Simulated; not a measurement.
# PtBr6K2, r2SCAN: a self-consistent calculation at fixed positions

Program: an electronic-structure code (development build), plane waves with its own PAW datasets. The cell is a crystal's, with a point defect. It was generated, and needn't be a real material.

## Input

Lengths are in Å, energies in eV and positions fractional. Keys for the starting density, mixing and convergence are left out.

```yaml
crystal:
  lattice:
    - [-0.11941, 5.347989, 5.21085]
    - [5.32414, 0.236189, 4.855251]
    - [5.439903, 5.108153, 0.120426]
  atoms:
    - { symbol: Pt, position: [0.005425, 0.993866, 0.001168] }
    - { symbol: Br, position: [0.255526, 0.232933, 0.260656] }
    - { symbol: K, position: [0.742599, 0.734256, 0.76129] }
    - { symbol: K, position: [0.746907, 0.247577, 0.244214] }
    - { symbol: Br, position: [0.248978, 0.753004, 0.249466] }
    - { symbol: Br, position: [0.246584, 0.744237, 0.766251] }
    - { symbol: Br, position: [0.751871, 0.250807, 0.765798] }
    - { symbol: Br, position: [0.233097, 0.229415, 0.773835] }
    - { symbol: Br, position: [0.754449, 0.765758, 0.238359] }
kpoints:
  mp_grid: { grid: [3, 3, 3], shift: [0.5, 0.5, 0.5] }
magnetization:
  spin_polarized: false
scf:
  occupations: { method: fermi_dirac }
  lower_state_search: "off"
hamiltonian:
  pseudopotentials: { kind: paw }
  xc: r2scan
basis:
  ecutwfc: 500
```

## Result

- Free energy: -32384.8978 eV per cell, -3598.3220 eV per atom (its zero depends on the PAW datasets)
- Energy extrapolated to zero smearing: -32384.7922 eV per cell
- Valence electrons: 78
- k-points at the start of the run: 14
- Spin: not polarised

Electrons near each atom are the smooth valence density's integral over a sphere (radii in Å: Pt 1.40, Br 1.40, K 1.40). The spheres may overlap, only waves up to 11 Å⁻¹ are summed, and the values aren't ionic charges.

| Atom | Electrons |
|---|---|
| Pt 1 | 17.15 |
| Br 2 | 5.88 |
| K 3 | 7.78 |
| K 4 | 7.87 |
| Br 5 | 6.06 |
| Br 6 | 5.94 |
| Br 7 | 6.09 |
| Br 8 | 6.22 |
| Br 9 | 6.17 |

Long-wave Fourier components of the smooth valence density, as the integral over the cell of the density times exp(-iG·r), in electrons:

| h k l | d, Å | Re | Im |
|---|---|---|---|
| 1 0 0 | 6.247 | 16.1 | 2.74 |
| 1 1 1 | 6.062 | 18.4 | -3.24 |
| 0 0 1 | 5.845 | 18.3 | -0.36 |
| 0 1 0 | 5.676 | 16.5 | 0.47 |
| 0 1 1 | 5.437 | 11.7 | -0.95 |
| 1 0 1 | 5.093 | 14.6 | 0.61 |
| 1 1 0 | 4.953 | 14.7 | -1.49 |
| 1 0 -1 | 3.747 | 12.7 | -0.08 |
| 2 1 1 | 3.731 | 16.4 | 0.67 |
| 1 1 2 | 3.722 | 12.7 | 0.20 |
| 1 -1 0 | 3.712 | 12.5 | -1.57 |
| 1 2 1 | 3.582 | 12.3 | 0.54 |
| 0 1 -1 | 3.394 | 16.2 | 1.84 |
| 1 -1 -1 | 3.303 | 11.7 | -4.78 |

This state isn't known to be the ground state.
